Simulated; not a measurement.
# V2Pt2Ni2, PBEsol: a self-consistent calculation at fixed positions

Program: an electronic-structure code (development build), plane waves with its own PAW datasets. The cell is a known structure type with other elements put in, at an estimated volume. It was generated, and needn't be a real material.

## Input

Lengths are in Å, energies in eV and positions fractional. Keys for the starting density, mixing and convergence are left out.

```yaml
crystal:
  lattice:
    - [4.12317347, 0.0, 0.0]
    - [-2.06158623, 3.57077507, 0.0]
    - [0.0, 0.0, 5.31210982]
  atoms:
    - { symbol: V, position: [0.3333, 0.6667, 0.75], spin: 2, spin_axis: [0.84712, -0.52813, -0.0589] }
    - { symbol: V, position: [0.6666, 0.3333, 0.25], spin: 2, spin_axis: [0.79122, -0.45504, -0.40854] }
    - { symbol: Pt, position: [0.3333, 0.6667, 0.25] }
    - { symbol: Pt, position: [0.6666, 0.3333, 0.75] }
    - { symbol: Ni, position: [0.0, 0.0, 0.0], spin: 2, spin_axis: [0.66519, -0.0224, 0.74634] }
    - { symbol: Ni, position: [0.0, 0.0, 0.5], spin: 2, spin_axis: [0.10321, -0.00601, -0.99464] }
kpoints:
  mp_grid: { grid: [5, 5, 4], shift: [0.0, 0.0, 0.5] }
magnetization:
  noncollinear: true
  spin_orbit: false
scf:
  occupations: { method: fermi_dirac, width: 0.123 }
hamiltonian:
  pseudopotentials: { kind: paw }
  xc: pbesol
basis:
  ecutwfc: 420
```

## Result

- Free energy: -42149.7164 eV per cell, -7024.9527 eV per atom (its zero depends on the PAW datasets)
- Energy extrapolated to zero smearing: -42149.5537 eV per cell
- Valence electrons: 98
- k-points at the start of the run: 100
- Spin: spinor wavefunctions, with every site's spin moment under 0.01 μB

Electrons near each atom are the smooth valence density's integral over a sphere (radii in Å: V 1.40, Pt 1.40, Ni 1.38). The spheres may overlap, only waves up to 11 Å⁻¹ are summed, and the values aren't ionic charges.

| Atom | Electrons |
|---|---|
| V 1 | 12.72 |
| V 2 | 12.72 |
| Pt 3 | 17.39 |
| Pt 4 | 17.39 |
| Ni 5 | 17.86 |
| Ni 6 | 17.86 |

Long-wave Fourier components of the smooth valence density, as its integral over the cell times exp(-iG·r), in electrons:

| h k l | d, Å | Re | Im |
|---|---|---|---|
| 0 1 0 | 3.571 | 7.56 | 0.00 |
| 1 0 0 | 3.571 | 7.55 | -0.01 |
| 1 -1 0 | 3.571 | 7.55 | -0.01 |
| 0 1 1 | 2.963 | 4.26 | 0.00 |
| 0 1 -1 | 2.963 | -4.26 | 0.00 |
| 1 0 1 | 2.963 | -4.26 | 0.00 |
| 1 0 -1 | 2.963 | 4.26 | 0.00 |
| 1 -1 1 | 2.963 | 4.26 | 0.00 |
| 1 -1 -1 | 2.963 | -4.26 | 0.00 |
| 0 0 2 | 2.656 | -8.74 | 0.00 |
| 0 1 2 | 2.131 | 35.1 | 0.00 |
| 0 1 -2 | 2.131 | 35.1 | 0.00 |
| 1 0 2 | 2.131 | 35.1 | 0.00 |
| 1 0 -2 | 2.131 | 35.1 | 0.00 |

This state isn't known to be the ground state.
